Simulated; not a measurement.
# Sb2Pt2Sr4, a composed functional: a self-consistent calculation at fixed positions

Program: an electronic-structure code (development build), plane waves with its own PAW datasets. The cell is a known structure type with other elements put in, at an estimated volume. It was generated, and needn't be a real material.

## Input

Lengths are in Å, energies in eV and positions fractional. Keys for the starting density, mixing and convergence are left out.

```yaml
crystal:
  lattice:
    - [4.99418, 4.070049, 0.0]
    - [4.99418, -4.070049, 0.0]
    - [0.0, 0.0, -6.287532]
  atoms:
    - { symbol: Sb, position: [0.2076, 0.7924, 0.75] }
    - { symbol: Sb, position: [0.7924, 0.2076, 0.25] }
    - { symbol: Pt, position: [0.5, 0.5, 0.0] }
    - { symbol: Pt, position: [0.5, 0.5, 0.5] }
    - { symbol: Sr, position: [0.6614, 0.9836, 0.75] }
    - { symbol: Sr, position: [0.3386, 0.0164, 0.25] }
    - { symbol: Sr, position: [0.9836, 0.6614, 0.25] }
    - { symbol: Sr, position: [0.0164, 0.3386, 0.75] }
kpoints:
  mp_grid: { grid: [3, 3, 3], shift: [0.5, 0.5, 0.0] }
magnetization:
  spin_polarized: false
scf:
  occupations: { method: fermi_dirac }
  lower_state_search: "off"
hamiltonian:
  pseudopotentials: { kind: paw }
  xc: { exchange: r2scan, correlation: pbe }
basis:
  ecutwfc: 500
```

## Result

- Free energy: -52291.8510 eV per cell, -6536.4814 eV per atom (its zero depends on the PAW datasets)
- Energy extrapolated to zero smearing: -52291.7477 eV per cell
- Valence electrons: 106
- k-points at the start of the run: 8
- Spin: not polarised

Electrons near each atom are the smooth valence density's integral over a sphere (radii in Å: Sb 1.40, Pt 1.40, Sr 1.40). The spheres may overlap, only waves up to 11 Å⁻¹ are summed, and the values aren't ionic charges.

| Atom | Electrons |
|---|---|
| Sb 1 | 13.14 |
| Sb 2 | 13.14 |
| Pt 3 | 16.76 |
| Pt 4 | 16.76 |
| Sr 5 | 7.99 |
| Sr 6 | 7.99 |
| Sr 7 | 7.99 |
| Sr 8 | 7.99 |

Long-wave Fourier components of the smooth valence density, as its integral over the cell times exp(-iG·r), in electrons:

| h k l | d, Å | Re | Im |
|---|---|---|---|
| 0 1 0 | 6.310 | -17.8 | 0.00 |
| 1 0 0 | 6.310 | -17.8 | 0.00 |
| 1 1 0 | 4.994 | 37.0 | 0.00 |
| 0 1 1 | 4.454 | -12.5 | 0.00 |
| 0 1 -1 | 4.454 | 12.5 | 0.00 |
| 1 0 1 | 4.454 | 12.5 | 0.00 |
| 1 0 -1 | 4.454 | -12.5 | 0.00 |
| 1 -1 0 | 4.070 | -2.31 | 0.00 |
| 1 -1 1 | 3.417 | -8.52 | 0.00 |
| 1 -1 -1 | 3.417 | 8.52 | 0.00 |
| 0 2 0 | 3.155 | 12.0 | 0.00 |
| 2 0 0 | 3.155 | 12.0 | 0.00 |
| 0 0 2 | 3.144 | -15.2 | 0.00 |
| 1 2 0 | 3.082 | -27.2 | 0.00 |

This state isn't known to be the ground state.
